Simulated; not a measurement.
# BaMg2Li2Si2, a composed functional: a self-consistent calculation at fixed positions

Program: an electronic-structure code (development build), plane waves with its own PAW datasets. The cell is strained, with displaced atoms. It was generated, and needn't be a real material.

## Input

Lengths are in Å, energies in eV and positions fractional. Keys for the starting density, mixing and convergence are left out.

```yaml
crystal:
  lattice:
    - [2.203204, 3.926947, 0.086133]
    - [-2.058831, 3.843593, -0.056977]
    - [-1.83549, 1.285341, 8.547175]
  atoms:
    - { symbol: Ba, position: [0.090381, 0.95731, 0.99555] }
    - { symbol: Mg, position: [0.871386, 0.246012, 0.5991] }
    - { symbol: Mg, position: [0.143484, 0.768739, 0.400234] }
    - { symbol: Li, position: [0.392249, 0.200322, 0.28835] }
    - { symbol: Li, position: [0.580625, 0.877287, 0.721845] }
    - { symbol: Si, position: [0.643336, 0.543496, 0.287424] }
    - { symbol: Si, position: [0.239465, 0.529609, 0.713623] }
kpoints:
  mp_grid: { grid: [5, 5, 2], shift: [0.0, 0.0, 0.0] }
magnetization:
  spin_polarized: false
scf:
  occupations: { method: cold, width: 0.1288 }
  lower_state_search: "off"
hamiltonian:
  pseudopotentials: { kind: paw }
  xc: { exchange: r2scan, correlation: pbe }
basis:
  ecutwfc: 500
```

## Result

- Free energy: -11506.5216 eV per cell, -1643.7888 eV per atom (its zero depends on the PAW datasets)
- Energy extrapolated to zero smearing: -11506.5216 eV per cell
- Valence electrons: 44
- k-points at the start of the run: 26
- Spin: not polarised

Electrons near each atom are the smooth valence density's integral over a sphere (radii in Å: Ba 1.40, Mg 1.40, Li 1.40, Si 1.40). The spheres may overlap, only waves up to 11 Å⁻¹ are summed, and the values aren't ionic charges.

| Atom | Electrons |
|---|---|
| Ba 1 | 7.40 |
| Mg 2 | 9.08 |
| Mg 3 | 9.26 |
| Li 4 | 3.05 |
| Li 5 | 3.00 |
| Si 6 | 3.49 |
| Si 7 | 3.43 |

Long-wave Fourier components of the smooth valence density, as its integral over the cell times exp(-iG·r), in electrons:

| h k l | d, Å | Re | Im |
|---|---|---|---|
| 0 0 1 | 8.600 | -9.58 | 0.24 |
| 0 0 2 | 4.300 | 2.20 | 0.62 |
| 1 1 0 | 3.837 | 14.5 | -1.85 |
| 1 0 0 | 3.784 | 9.74 | -3.81 |
| 1 1 1 | 3.724 | -1.45 | -1.89 |
| 0 1 1 | 3.609 | 9.70 | 1.81 |
| 0 1 0 | 3.583 | 4.07 | 1.45 |
| 1 0 -1 | 3.579 | 2.46 | -3.33 |
| 1 0 1 | 3.358 | -9.43 | -0.32 |
| 1 1 -1 | 3.319 | -9.04 | 0.63 |
| 0 1 2 | 3.121 | -8.14 | 1.31 |
| 1 1 2 | 3.111 | 1.91 | -0.96 |
| 0 1 -1 | 3.070 | -2.68 | 0.60 |
| 1 0 -2 | 2.971 | -1.08 | -0.67 |

This state isn't known to be the ground state.
